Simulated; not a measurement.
# Pd2Sn2, PBE with spin-orbit coupling: a self-consistent calculation at fixed positions

Program: an electronic-structure code (development build), plane waves with its own PAW datasets. The cell is a known structure type with other elements put in, at an estimated volume. It was generated, and needn't be a real material.

## Input

Lengths are in Å, energies in eV and positions fractional. Keys for the starting density, mixing and convergence are left out.

```yaml
crystal:
  lattice:
    - [4.23474697, 0.0, 0.0]
    - [-2.11737348, 3.66740185, 0.0]
    - [0.0, 0.0, 5.14031615]
  atoms:
    - { symbol: Pd, position: [0.0, 0.0, 0.0], spin: 1, spin_axis: [0.0, 0.0, 1.0] }
    - { symbol: Pd, position: [0.0, 0.0, 0.5], spin: 1, spin_axis: [0.0, 0.0, 1.0] }
    - { symbol: Sn, position: [0.33333, 0.66667, 0.25] }
    - { symbol: Sn, position: [0.66666, 0.33333, 0.75] }
kpoints:
  mp_grid: { grid: [5, 5, 4], shift: [0.0, 0.0, 0.0] }
magnetization:
  noncollinear: true
  spin_orbit: true
scf:
  occupations: { method: fermi_dirac }
hamiltonian:
  pseudopotentials: { kind: paw_fr }
  xc: pbe
basis:
  ecutwfc: 420
```

## Result

- Free energy: -26004.2954 eV per cell, -6501.0738 eV per atom (its zero depends on the PAW datasets)
- Energy extrapolated to zero smearing: -26004.2694 eV per cell
- Valence electrons: 64
- k-points at the start of the run: 15
- Spin: spinor wavefunctions, with every site's spin moment under 0.01 μB

Electrons near each atom are the smooth valence density's integral over a sphere (radii in Å: Pd 1.40, Sn 1.40). The spheres may overlap, only waves up to 11 Å⁻¹ are summed, and the values aren't ionic charges.

| Atom | Electrons |
|---|---|
| Pd 1 | 17.51 |
| Pd 2 | 17.51 |
| Sn 3 | 12.29 |
| Sn 4 | 12.29 |

Long-wave Fourier components of the smooth valence density, as the integral over the cell of the density times exp(-iG·r), in electrons:

| h k l | d, Å | Re | Im |
|---|---|---|---|
| 1 0 0 | 3.667 | 17.2 | 0.00 |
| 1 -1 0 | 3.667 | 17.2 | 0.00 |
| 0 1 0 | 3.667 | 17.2 | 0.00 |
| 1 0 1 | 2.986 | -14.0 | 0.00 |
| 1 0 -1 | 2.986 | 14.0 | 0.00 |
| 1 -1 1 | 2.986 | 14.0 | 0.00 |
| 1 -1 -1 | 2.986 | -14.0 | 0.00 |
| 0 1 1 | 2.986 | 14.0 | 0.00 |
| 0 1 -1 | 2.986 | -14.0 | 0.00 |
| 0 0 2 | 2.570 | 6.11 | 0.00 |
| 2 -1 0 | 2.117 | 27.2 | 0.00 |
| 1 1 0 | 2.117 | 27.2 | 0.00 |
| 1 -2 0 | 2.117 | 27.2 | 0.00 |
| 0 1 2 | 2.105 | 21.5 | 0.00 |

This state isn't known to be the ground state.
